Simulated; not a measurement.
# Hg2Bi2Cl2O4, PBE: a self-consistent calculation at fixed positions

Program: an electronic-structure code (development build), plane waves with its own PAW datasets. The cell is a known structure type with other elements put in, then strained and with its atoms displaced. It was generated, and needn't be a real material.

## Input

Lengths are in Å, energies in eV and positions fractional. Keys for the starting density, mixing and convergence are left out.

```yaml
crystal:
  lattice:
    - [-5.477436, -0.004261, -0.002814]
    - [-0.004222, -5.307661, -0.001913]
    - [2.741824, 0.004262, 6.293223]
  atoms:
    - { symbol: Hg, position: [0.373061, 0.729026, 0.741321] }
    - { symbol: Hg, position: [0.597588, 0.204677, 0.212005] }
    - { symbol: Bi, position: [0.037931, 0.738229, 0.178929] }
    - { symbol: Bi, position: [0.92576, 0.23316, 0.803866] }
    - { symbol: Cl, position: [0.730989, 0.734669, 0.495751] }
    - { symbol: Cl, position: [0.272485, 0.210651, 0.499715] }
    - { symbol: O, position: [0.76796, 0.018601, 0.969366] }
    - { symbol: O, position: [0.244863, 0.483501, 0.998958] }
    - { symbol: O, position: [0.228306, 0.958281, 0.017948] }
    - { symbol: O, position: [0.772112, 0.476862, 0.99419] }
kpoints:
  mp_grid: { grid: [4, 4, 3], shift: [0.5, 0.0, 0.0] }
magnetization:
  spin_polarized: false
scf:
  occupations: { method: fermi_dirac }
  lower_state_search: "off"
hamiltonian:
  pseudopotentials: { kind: paw }
  xc: pbe
basis:
  ecutwfc: 420
```

## Result

- Free energy: -56844.8162 eV per cell, -5684.4816 eV per atom (its zero depends on the PAW datasets)
- Energy extrapolated to zero smearing: -56844.8034 eV per cell
- Valence electrons: 108
- k-points at the start of the run: 24
- Spin: not polarised

Electrons near each atom are the smooth valence density's integral over a sphere (radii in Å: Hg 1.40, Bi 1.40, Cl 1.28, O 0.95). The spheres may overlap, only waves up to 11 Å⁻¹ are summed, and the values aren't ionic charges.

| Atom | Electrons |
|---|---|
| Hg 1 | 18.26 |
| Hg 2 | 18.33 |
| Bi 3 | 12.90 |
| Bi 4 | 12.91 |
| Cl 5 | 6.14 |
| Cl 6 | 6.14 |
| O 7 | 5.69 |
| O 8 | 5.56 |
| O 9 | 5.62 |
| O 10 | 5.66 |

Long-wave Fourier components of the smooth valence density, as its integral over the cell times exp(-iG·r), in electrons:

| h k l | d, Å | Re | Im |
|---|---|---|---|
| 0 0 1 | 6.292 | 23.3 | 1.51 |
| 0 1 0 | 5.308 | 3.58 | 0.12 |
| 1 0 -1 | 5.024 | -2.86 | 1.98 |
| 1 0 0 | 5.020 | -3.01 | 0.06 |
| 0 1 -1 | 4.058 | 10.3 | 0.33 |
| 0 1 1 | 4.056 | -9.97 | -8.13 |
| 1 1 -1 | 3.652 | -22.2 | -3.86 |
| 1 1 0 | 3.649 | 16.4 | 5.13 |
| 1 -1 -1 | 3.646 | 22.9 | -3.33 |
| 1 -1 0 | 3.645 | -19.4 | 0.84 |
| 1 0 -2 | 3.332 | 13.4 | -3.74 |
| 1 0 1 | 3.329 | 17.1 | 3.75 |
| 0 0 2 | 3.146 | -10.5 | -7.30 |
| 1 1 -2 | 2.824 | -32.6 | -2.22 |

This state isn't known to be the ground state.
